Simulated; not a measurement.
# Ru3B2, a composed functional: a self-consistent calculation at fixed positions

Program: an electronic-structure code (development build), plane waves with its own PAW datasets. The cell is a crystal's, with a point defect. It was generated, and needn't be a real material.

## Input

Lengths are in Å, energies in eV and positions fractional. Keys for the starting density, mixing and convergence are left out.

```yaml
crystal:
  lattice:
    - [2.790147, 4.85139, -0.038836]
    - [-2.818917, 4.868001, -0.026585]
    - [-0.006757, -0.020832, 3.100388]
  atoms:
    - { symbol: Ru, position: [0.504307, 0.490151, 0.464565] }
    - { symbol: Ru, position: [0.502086, 0.997863, 0.484536] }
    - { symbol: Ru, position: [0.014564, 0.473707, 0.497244] }
    - { symbol: B, position: [0.342821, 0.306238, 0.990303] }
    - { symbol: B, position: [0.675592, 0.671959, 0.025774] }
kpoints:
  mp_grid: { grid: [2, 2, 4], shift: [0, 0, 0] }
magnetization:
  spin_polarized: false
scf:
  occupations: { method: fermi_dirac }
hamiltonian:
  pseudopotentials: { kind: paw }
  xc:
    exchange: hjs_pbesol
    correlation: pbesol
    exx: { coeff: 0.236, omega: 0.187 }
basis:
  ecutwfc: 420
```

## Result

The hybrid ran on the mesh above. Its free energy and density were then corrected to a 4×4×6 mesh, by adding the change that a PBEsol run showed between the two meshes.

- Free energy: -17805.3232 eV per cell, -3561.0646 eV per atom (its zero depends on the PAW datasets)
- Valence electrons: 54
- k-points at the start of the run: 12
- Spin: not polarised

Electrons near each atom are the smooth valence density's integral over a sphere (radii in Å: Ru 1.40, B 1.15). The spheres may overlap, only waves up to 11 Å⁻¹ are summed, and the values aren't ionic charges.

| Atom | Electrons |
|---|---|
| Ru 1 | 15.08 |
| Ru 2 | 15.27 |
| Ru 3 | 15.16 |
| B 4 | 2.98 |
| B 5 | 2.87 |

Long-wave Fourier components of the smooth valence density, as its integral over the cell times exp(-iG·r), in electrons:

| h k l | d, Å | Re | Im |
|---|---|---|---|
| 0 1 0 | 4.870 | -14.5 | -2.90 |
| 1 1 0 | 4.859 | -15.4 | -0.52 |
| 1 0 0 | 4.845 | -15.1 | -0.56 |
| 0 0 1 | 3.100 | -26.3 | -3.49 |
| 1 2 0 | 2.812 | -7.01 | 1.33 |
| 1 -1 0 | 2.804 | -6.47 | 1.41 |
| 2 1 0 | 2.798 | -6.69 | -0.09 |
| 1 1 -1 | 2.630 | 7.53 | 1.16 |
| 1 0 -1 | 2.624 | 6.87 | -2.11 |
| 0 1 -1 | 2.619 | 7.16 | 0.45 |
| 0 1 1 | 2.612 | 7.32 | 2.95 |
| 1 0 1 | 2.599 | 7.36 | 3.04 |
| 1 1 1 | 2.598 | 7.10 | -0.46 |
| 0 2 0 | 2.435 | 21.5 | 3.48 |

This state isn't known to be the ground state.
